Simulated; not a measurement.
# Be2S2Li2TeSe2, a composed functional: a self-consistent calculation at fixed positions

Program: an electronic-structure code (development build), plane waves with its own PAW datasets. The cell is a stack of two films. It was generated, and needn't be a real material.

## Input

Lengths are in Å, energies in eV and positions fractional. Keys for the starting density, mixing and convergence are left out.

```yaml
crystal:
  lattice:
    - [3.603862, -0.011222, 0.058378]
    - [1.811647, -3.166636, -0.014186]
    - [0.249494, 0.21405, 15.453633]
  atoms:
    - { symbol: Be, position: [0.682463, 0.260689, 0.061523] }
    - { symbol: Be, position: [0.008425, 0.596755, 0.227637] }
    - { symbol: S, position: [0.031666, 0.580436, 0.100977] }
    - { symbol: S, position: [0.34747, 0.923008, 0.269542] }
    - { symbol: Li, position: [0.977493, 0.326814, 0.787181] }
    - { symbol: Li, position: [0.313073, 0.665627, 0.545283] }
    - { symbol: Te, position: [0.989104, 0.317373, 0.432869] }
    - { symbol: Se, position: [0.321062, 0.65171, 0.891227] }
    - { symbol: Se, position: [0.650746, 0.983138, 0.666659] }
kpoints:
  mp_grid: { grid: [6, 6, 2], shift: [0.0, 0.5, 0.5] }
magnetization:
  spin_polarized: false
scf:
  occupations: { method: fermi_dirac }
  lower_state_search: "off"
hamiltonian:
  pseudopotentials: { kind: paw }
  xc:
    exchange: { pbe: { weight: 1.0, kappa: 0.656, mu: 0.276 } }
    correlation: lda
basis:
  ecutwfc: 420
```

## Result

- Free energy: -20615.6898 eV per cell, -2290.6322 eV per atom (its zero depends on the PAW datasets)
- Energy extrapolated to zero smearing: -20615.5953 eV per cell
- Valence electrons: 70
- k-points at the start of the run: 36
- Spin: not polarised

Electrons near each atom are the smooth valence density's integral over a sphere (radii in Å: Be 1.31, S 1.32, Li 1.40, Te 1.40, Se 1.40). The spheres may overlap, only waves up to 11 Å⁻¹ are summed, and the values aren't ionic charges.

| Atom | Electrons |
|---|---|
| Be 1 | 1.76 |
| Be 2 | 2.34 |
| S 3 | 5.60 |
| S 4 | 5.44 |
| Li 5 | 2.68 |
| Li 6 | 2.74 |
| Te 7 | 14.05 |
| Se 8 | 14.81 |
| Se 9 | 14.83 |

Long-wave Fourier components of the smooth valence density, as its integral over the cell times exp(-iG·r), in electrons:

| h k l | d, Å | Re | Im |
|---|---|---|---|
| 0 0 1 | 15.443 | -6.05 | 9.05 |
| 0 0 2 | 7.722 | 1.05 | 7.03 |
| 0 0 3 | 5.148 | 0.54 | -0.06 |
| 0 0 4 | 3.861 | -15.9 | 19.3 |
| 0 1 0 | 3.160 | -1.75 | 4.06 |
| 1 1 0 | 3.139 | -1.16 | -0.80 |
| 1 0 0 | 3.120 | 1.00 | -4.32 |
| 0 1 -1 | 3.113 | -1.81 | 7.55 |
| 0 0 5 | 3.089 | -14.1 | -21.5 |
| 1 1 1 | 3.085 | 0.31 | 10.6 |
| 1 0 1 | 3.084 | -9.24 | -22.5 |
| 0 1 1 | 3.079 | -15.5 | 18.5 |
| 1 1 -1 | 3.067 | 23.5 | 3.18 |
| 1 0 -1 | 3.034 | -2.36 | 0.56 |

This state isn't known to be the ground state.
